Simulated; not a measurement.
# Cd2B2O6, a composed functional: a self-consistent calculation at fixed positions

Program: an electronic-structure code (development build), plane waves with its own PAW datasets. The cell is a known structure type with other elements put in, at an estimated volume. It was generated, and needn't be a real material.

## Input

Lengths are in Å, energies in eV and positions fractional. Keys for the starting density, mixing and convergence are left out.

```yaml
crystal:
  lattice:
    - [2.436226, 4.219667, 0.0]
    - [-2.436226, 4.219667, 0.0]
    - [0.0, -2.813108, 5.379731]
  atoms:
    - { symbol: Cd, position: [0.0, 0.0, 0.0] }
    - { symbol: Cd, position: [0.5, 0.5, 0.5] }
    - { symbol: B, position: [0.25, 0.25, 0.75] }
    - { symbol: B, position: [0.75, 0.75, 0.25] }
    - { symbol: O, position: [0.5114, 0.9886, 0.75] }
    - { symbol: O, position: [0.25, 0.5114, 0.75] }
    - { symbol: O, position: [0.9886, 0.25, 0.75] }
    - { symbol: O, position: [0.4886, 0.0114, 0.25] }
    - { symbol: O, position: [0.75, 0.4886, 0.25] }
    - { symbol: O, position: [0.0114, 0.75, 0.25] }
kpoints:
  mp_grid: { grid: [5, 5, 4], shift: [0.5, 0.5, 0.0] }
magnetization:
  spin_polarized: false
scf:
  occupations: { method: gaussian, width: 0.0605 }
  lower_state_search: "off"
hamiltonian:
  pseudopotentials: { kind: paw }
  xc: { exchange: r2scan, correlation: pbesol }
basis:
  ecutwfc: 500
```

## Result

- Free energy: -20287.8815 eV per cell, -2028.7881 eV per atom (its zero depends on the PAW datasets)
- Energy extrapolated to zero smearing: -20287.8785 eV per cell
- Valence electrons: 82
- k-points at the start of the run: 33
- Spin: not polarised

Electrons near each atom are the smooth valence density's integral over a sphere (radii in Å: Cd 1.40, B 1.15, O 0.95). The spheres may overlap, only waves up to 11 Å⁻¹ are summed, and the values aren't ionic charges.

| Atom | Electrons |
|---|---|
| Cd 1 | 18.64 |
| Cd 2 | 18.64 |
| B 3 | 6.82 |
| B 4 | 6.82 |
| O 5 | 5.93 |
| O 6 | 5.93 |
| O 7 | 5.93 |
| O 8 | 5.93 |
| O 9 | 5.93 |
| O 10 | 5.93 |

Long-wave Fourier components of the smooth valence density, as its integral over the cell times exp(-iG·r), in electrons:

| h k l | d, Å | Re | Im |
|---|---|---|---|
| 0 1 -1 | 3.739 | 18.5 | 0.00 |
| 1 1 0 | 3.739 | 18.5 | 0.00 |
| 1 0 -1 | 3.739 | 18.5 | 0.00 |
| 0 1 1 | 2.916 | 36.3 | 0.00 |
| 1 0 1 | 2.916 | 36.3 | 0.00 |
| 1 1 -2 | 2.916 | 36.3 | 0.00 |
| 0 0 2 | 2.690 | -2.13 | 0.00 |
| 1 2 -1 | 2.436 | 15.9 | 0.00 |
| 1 -1 0 | 2.436 | 15.9 | 0.00 |
| 2 1 -1 | 2.436 | 15.9 | 0.00 |
| 1 2 0 | 2.219 | -15.0 | 0.00 |
| 1 2 -2 | 2.219 | 15.0 | 0.00 |
| 1 -1 1 | 2.219 | -15.0 | 0.00 |
| 1 -1 -1 | 2.219 | 15.0 | 0.00 |

This state isn't known to be the ground state.
